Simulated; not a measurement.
# Dy4As4Te4, PBE: a self-consistent calculation at fixed positions

Program: an electronic-structure code (development build), plane waves with its own PAW datasets. The cell is strained, with displaced atoms. It was generated, and needn't be a real material.

## Input

Lengths are in Å, energies in eV and positions fractional. Keys for the starting density, mixing and convergence are left out.

```yaml
crystal:
  lattice:
    - [7.231367, 0.103012, -0.049536]
    - [0.055314, 3.813199, -0.01063]
    - [-0.06496, -0.025959, 9.594792]
  atoms:
    - { symbol: Dy, position: [0.21757, 0.249095, 0.341888] }
    - { symbol: Dy, position: [0.271806, 0.746699, 0.834566] }
    - { symbol: Dy, position: [0.731193, 0.255722, 0.167098] }
    - { symbol: Dy, position: [0.779454, 0.742553, 0.651894] }
    - { symbol: As, position: [0.092165, 0.252816, 0.031065] }
    - { symbol: As, position: [0.394073, 0.738149, 0.53257] }
    - { symbol: As, position: [0.594316, 0.276719, 0.45868] }
    - { symbol: As, position: [0.907012, 0.764304, 0.956486] }
    - { symbol: Te, position: [0.073975, 0.251185, 0.651834] }
    - { symbol: Te, position: [0.426819, 0.732124, 0.141825] }
    - { symbol: Te, position: [0.579637, 0.232826, 0.848547] }
    - { symbol: Te, position: [0.920358, 0.742808, 0.348811] }
kpoints:
  mp_grid: { grid: [3, 5, 2], shift: [0.5, 0.5, 0.0] }
magnetization:
  spin_polarized: false
scf:
  occupations: { method: fermi_dirac }
  lower_state_search: "off"
hamiltonian:
  pseudopotentials: { kind: paw }
  xc: pbe
basis:
  ecutwfc: 420
```

## Result

- Free energy: -89762.6138 eV per cell, -7480.2178 eV per atom (its zero depends on the PAW datasets)
- Energy extrapolated to zero smearing: -89761.1801 eV per cell
- Valence electrons: 204
- k-points at the start of the run: 16
- Spin: not polarised

Electrons near each atom are the smooth valence density's integral over a sphere (radii in Å: Dy 1.40, As 1.40, Te 1.40). The spheres may overlap, only waves up to 11 Å⁻¹ are summed, and the values aren't ionic charges.

| Atom | Electrons |
|---|---|
| Dy 1 | 18.05 |
| Dy 2 | 18.07 |
| Dy 3 | 18.08 |
| Dy 4 | 18.07 |
| As 5 | 14.22 |
| As 6 | 14.19 |
| As 7 | 14.20 |
| As 8 | 14.21 |
| Te 9 | 14.34 |
| Te 10 | 14.27 |
| Te 11 | 14.27 |
| Te 12 | 14.36 |

Long-wave Fourier components of the smooth valence density, as its integral over the cell times exp(-iG·r), in electrons:

| h k l | d, Å | Re | Im |
|---|---|---|---|
| 0 0 1 | 9.594 | -1.55 | 0.40 |
| 1 0 0 | 7.229 | 3.10 | 0.32 |
| 1 0 -1 | 5.811 | 5.78 | -1.13 |
| 1 0 1 | 5.736 | 9.90 | 0.69 |
| 0 0 2 | 4.797 | 1.55 | 2.30 |
| 1 0 -2 | 4.022 | -22.0 | -1.93 |
| 1 0 2 | 3.972 | 20.0 | -0.94 |
| 0 1 0 | 3.812 | -4.04 | 0.07 |
| 2 0 0 | 3.614 | -13.3 | 0.51 |
| 0 1 -1 | 3.549 | 27.0 | -2.75 |
| 0 1 1 | 3.536 | -19.9 | 2.08 |
| 1 1 0 | 3.413 | 3.33 | -0.51 |
| 2 0 -1 | 3.397 | -0.42 | -0.77 |
| 2 0 1 | 3.367 | 6.71 | -0.28 |

This state isn't known to be the ground state.
